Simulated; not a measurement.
# H2Ge2Sr2Ga2, PBE: a self-consistent calculation at fixed positions

Program: an electronic-structure code (development build), plane waves with its own PAW datasets. The cell is strained, with displaced atoms. It was generated, and needn't be a real material.

## Input

Lengths are in Å, energies in eV and positions fractional. Keys for the starting density, mixing and convergence are left out.

```yaml
crystal:
  lattice:
    - [6.510083, 3.699172, -0.046278]
    - [-2.150948, 3.666125, -0.030512]
    - [-0.009312, -0.046996, 5.053581]
  atoms:
    - { symbol: H, position: [0.32891, 0.000331, 0.914612] }
    - { symbol: H, position: [0.832351, 0.520381, 0.905515] }
    - { symbol: Ge, position: [0.159137, 0.502891, 0.418361] }
    - { symbol: Ge, position: [0.676464, 0.997695, 0.433252] }
    - { symbol: Sr, position: [0.004357, 0.989487, 0.005669] }
    - { symbol: Sr, position: [0.503125, 0.492712, 0.998655] }
    - { symbol: Ga, position: [0.335041, 0.996488, 0.562558] }
    - { symbol: Ga, position: [0.836037, 0.490697, 0.565605] }
kpoints:
  mp_grid: { grid: [3, 4, 4], shift: [0.0, 0.0, 0.5] }
magnetization:
  spin_polarized: false
scf:
  occupations: { method: fermi_dirac }
  lower_state_search: "off"
hamiltonian:
  pseudopotentials: { kind: paw }
  xc: pbe
basis:
  ecutwfc: 420
```

## Result

- Free energy: -23279.8354 eV per cell, -2909.9794 eV per atom (its zero depends on the PAW datasets)
- Energy extrapolated to zero smearing: -23279.8330 eV per cell
- Valence electrons: 76
- k-points at the start of the run: 24
- Spin: not polarised

Electrons near each atom are the smooth valence density's integral over a sphere (radii in Å: H 0.66, Ge 1.40, Sr 1.40, Ga 1.40). The spheres may overlap, only waves up to 11 Å⁻¹ are summed, and the values aren't ionic charges.

| Atom | Electrons |
|---|---|
| H 1 | 0.67 |
| H 2 | 0.68 |
| Ge 3 | 13.01 |
| Ge 4 | 13.00 |
| Sr 5 | 8.07 |
| Sr 6 | 8.03 |
| Ga 7 | 12.11 |
| Ga 8 | 12.23 |

Long-wave Fourier components of the smooth valence density, as its integral over the cell times exp(-iG·r), in electrons:

| h k l | d, Å | Re | Im |
|---|---|---|---|
| 1 0 0 | 7.487 | 1.33 | 0.58 |
| 0 0 1 | 5.053 | -26.3 | -1.36 |
| 0 1 0 | 4.250 | 0.03 | 0.23 |
| 1 0 -1 | 4.213 | 0.01 | 0.15 |
| 1 0 1 | 4.164 | -1.46 | -2.02 |
| 2 0 0 | 3.743 | -10.1 | -0.04 |
| 1 -1 0 | 3.718 | -11.0 | -0.40 |
| 1 1 0 | 3.674 | -9.81 | 0.24 |
| 0 1 -1 | 3.276 | -0.74 | -0.22 |
| 0 1 1 | 3.229 | -0.23 | 0.63 |
| 2 0 -1 | 3.026 | 40.0 | 0.16 |
| 1 -1 1 | 3.004 | 40.5 | -2.77 |
| 1 1 -1 | 2.998 | 10.5 | -1.49 |
| 2 0 1 | 2.990 | 10.8 | 1.10 |

This state isn't known to be the ground state.
